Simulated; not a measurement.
# Be4Ge4Er4, r2SCAN: a self-consistent calculation at fixed positions

Program: an electronic-structure code (development build), plane waves with its own PAW datasets. The cell is a known structure type with other elements put in, at an estimated volume. It was generated, and needn't be a real material.

## Input

Lengths are in Å, energies in eV and positions fractional. Keys for the starting density, mixing and convergence are left out.

```yaml
crystal:
  lattice:
    - [6.680846, 0.0, 0.0]
    - [0.0, 3.904739, 0.0]
    - [0.0, 0.0, 7.745339]
  atoms:
    - { symbol: Be, position: [0.1377, 0.25, 0.0574] }
    - { symbol: Be, position: [0.3623, 0.75, 0.5574] }
    - { symbol: Be, position: [0.6377, 0.25, 0.4426] }
    - { symbol: Be, position: [0.8623, 0.75, 0.9426] }
    - { symbol: Ge, position: [0.269, 0.25, 0.3756] }
    - { symbol: Ge, position: [0.231, 0.75, 0.8756] }
    - { symbol: Ge, position: [0.769, 0.25, 0.1244] }
    - { symbol: Ge, position: [0.731, 0.75, 0.6244] }
    - { symbol: Er, position: [0.0276, 0.25, 0.678] }
    - { symbol: Er, position: [0.4724, 0.75, 0.178] }
    - { symbol: Er, position: [0.5276, 0.25, 0.822] }
    - { symbol: Er, position: [0.9724, 0.75, 0.322] }
kpoints:
  mp_grid: { grid: [3, 5, 3], shift: [0.5, 0.0, 0.5] }
magnetization:
  spin_polarized: false
scf:
  occupations: { method: fermi_dirac }
  lower_state_search: standard
hamiltonian:
  pseudopotentials: { kind: paw }
  xc: r2scan
basis:
  ecutwfc: 500
```

## Result

- Free energy: -65976.4176 eV per cell, -5498.0348 eV per atom (its zero depends on the PAW datasets)
- Energy extrapolated to zero smearing: -65975.6778 eV per cell
- Valence electrons: 152
- k-points at the start of the run: 12
- Spin: not polarised

Electrons near each atom are the smooth valence density's integral over a sphere (radii in Å: Be 1.31, Ge 1.40, Er 1.40). The spheres may overlap, only waves up to 11 Å⁻¹ are summed, and the values aren't ionic charges.

| Atom | Electrons |
|---|---|
| Be 1 | 1.76 |
| Be 2 | 1.76 |
| Be 3 | 1.76 |
| Be 4 | 1.76 |
| Ge 5 | 13.31 |
| Ge 6 | 13.31 |
| Ge 7 | 13.31 |
| Ge 8 | 13.31 |
| Er 9 | 20.14 |
| Er 10 | 20.14 |
| Er 11 | 20.14 |
| Er 12 | 20.14 |

Long-wave Fourier components of the smooth valence density, as its integral over the cell times exp(-iG·r), in electrons:

| h k l | d, Å | Re | Im |
|---|---|---|---|
| 1 0 1 | 5.059 | -24.8 | 0.00 |
| 1 0 -1 | 5.059 | -24.8 | 0.00 |
| 0 0 2 | 3.873 | -38.2 | 0.00 |
| 0 1 1 | 3.487 | 26.2 | 0.00 |
| 0 1 -1 | 3.487 | -26.2 | 0.00 |
| 1 0 2 | 3.350 | 31.3 | 0.00 |
| 1 0 -2 | 3.350 | -31.3 | 0.00 |
| 2 0 0 | 3.340 | 17.8 | 0.00 |
| 1 1 1 | 3.091 | 30.7 | 0.00 |
| 1 1 -1 | 3.091 | 30.7 | 0.00 |
| 1 -1 1 | 3.091 | -30.7 | 0.00 |
| 1 -1 -1 | 3.091 | -30.7 | 0.00 |
| 2 0 1 | 3.067 | 23.9 | 0.00 |
| 2 0 -1 | 3.067 | -23.9 | 0.00 |

This state isn't known to be the ground state.
